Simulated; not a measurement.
# Cs2Zr2Cu2Se6, a composed functional: a self-consistent calculation at fixed positions

Program: an electronic-structure code (development build), plane waves with its own PAW datasets. The cell is strained, with displaced atoms. It was generated, and needn't be a real material.

## Input

Lengths are in Å, energies in eV and positions fractional. Keys for the starting density, mixing and convergence are left out.

```yaml
crystal:
  lattice:
    - [3.926339, -0.004412, -0.005179]
    - [1.972122, -7.961534, -0.001762]
    - [0.013555, 0.001067, -10.269542]
  atoms:
    - { symbol: Cs, position: [0.743153, 0.513541, 0.760371] }
    - { symbol: Cs, position: [0.223066, 0.476993, 0.262096] }
    - { symbol: Zr, position: [0.96379, 0.020132, 0.01235] }
    - { symbol: Zr, position: [0.020435, 0.003933, 0.52322] }
    - { symbol: Cu, position: [0.509189, 0.054401, 0.737296] }
    - { symbol: Cu, position: [0.517281, 0.943228, 0.23793] }
    - { symbol: Se, position: [0.349629, 0.219807, 0.945257] }
    - { symbol: Se, position: [0.638126, 0.781763, 0.463109] }
    - { symbol: Se, position: [0.527102, 0.753842, 0.074115] }
    - { symbol: Se, position: [0.299198, 0.244621, 0.541151] }
    - { symbol: Se, position: [0.119842, 0.910025, 0.769251] }
    - { symbol: Se, position: [0.961152, 0.086841, 0.263132] }
kpoints:
  mp_grid: { grid: [5, 3, 2], shift: [0.5, 0.0, 0.0] }
magnetization:
  spin_polarized: false
scf:
  occupations: { method: methfessel_paxton, width: 0.0393 }
  lower_state_search: "off"
hamiltonian:
  pseudopotentials: { kind: paw }
  xc: { exchange: slater, correlation: pbe }
basis:
  ecutwfc: 420
```

## Result

- Free energy: -64079.4625 eV per cell, -5339.9552 eV per atom (its zero depends on the PAW datasets)
- Energy extrapolated to zero smearing: -64079.4625 eV per cell
- Valence electrons: 176
- k-points at the start of the run: 16
- Spin: not polarised

Electrons near each atom are the smooth valence density's integral over a sphere (radii in Å: Cs 1.40, Zr 1.40, Cu 1.40, Se 1.40). The spheres may overlap, only waves up to 11 Å⁻¹ are summed, and the values aren't ionic charges.

| Atom | Electrons |
|---|---|
| Cs 1 | 6.66 |
| Cs 2 | 6.67 |
| Zr 3 | 9.99 |
| Zr 4 | 10.02 |
| Cu 5 | 18.85 |
| Cu 6 | 18.90 |
| Se 7 | 15.11 |
| Se 8 | 15.00 |
| Se 9 | 15.01 |
| Se 10 | 15.06 |
| Se 11 | 15.30 |
| Se 12 | 15.26 |

Long-wave Fourier components of the smooth valence density, as its integral over the cell times exp(-iG·r), in electrons:

| h k l | d, Å | Re | Im |
|---|---|---|---|
| 0 0 1 | 10.270 | -1.11 | -0.67 |
| 0 1 0 | 7.959 | 72.7 | -1.49 |
| 0 1 -1 | 6.292 | -13.6 | 0.62 |
| 0 1 1 | 6.290 | 13.7 | 2.11 |
| 0 0 2 | 5.135 | -11.7 | -5.11 |
| 0 1 -2 | 4.315 | -27.7 | -0.13 |
| 0 1 2 | 4.314 | -16.2 | -6.30 |
| 0 2 0 | 3.980 | 10.9 | -1.19 |
| 1 1 0 | 3.814 | -29.5 | -13.9 |
| 1 0 0 | 3.810 | -26.9 | -12.4 |
| 0 2 -1 | 3.711 | -2.21 | -6.99 |
| 0 2 1 | 3.711 | 4.29 | -3.76 |
| 1 1 1 | 3.578 | -2.52 | -3.44 |
| 1 0 1 | 3.575 | 7.28 | -2.90 |

This state isn't known to be the ground state.
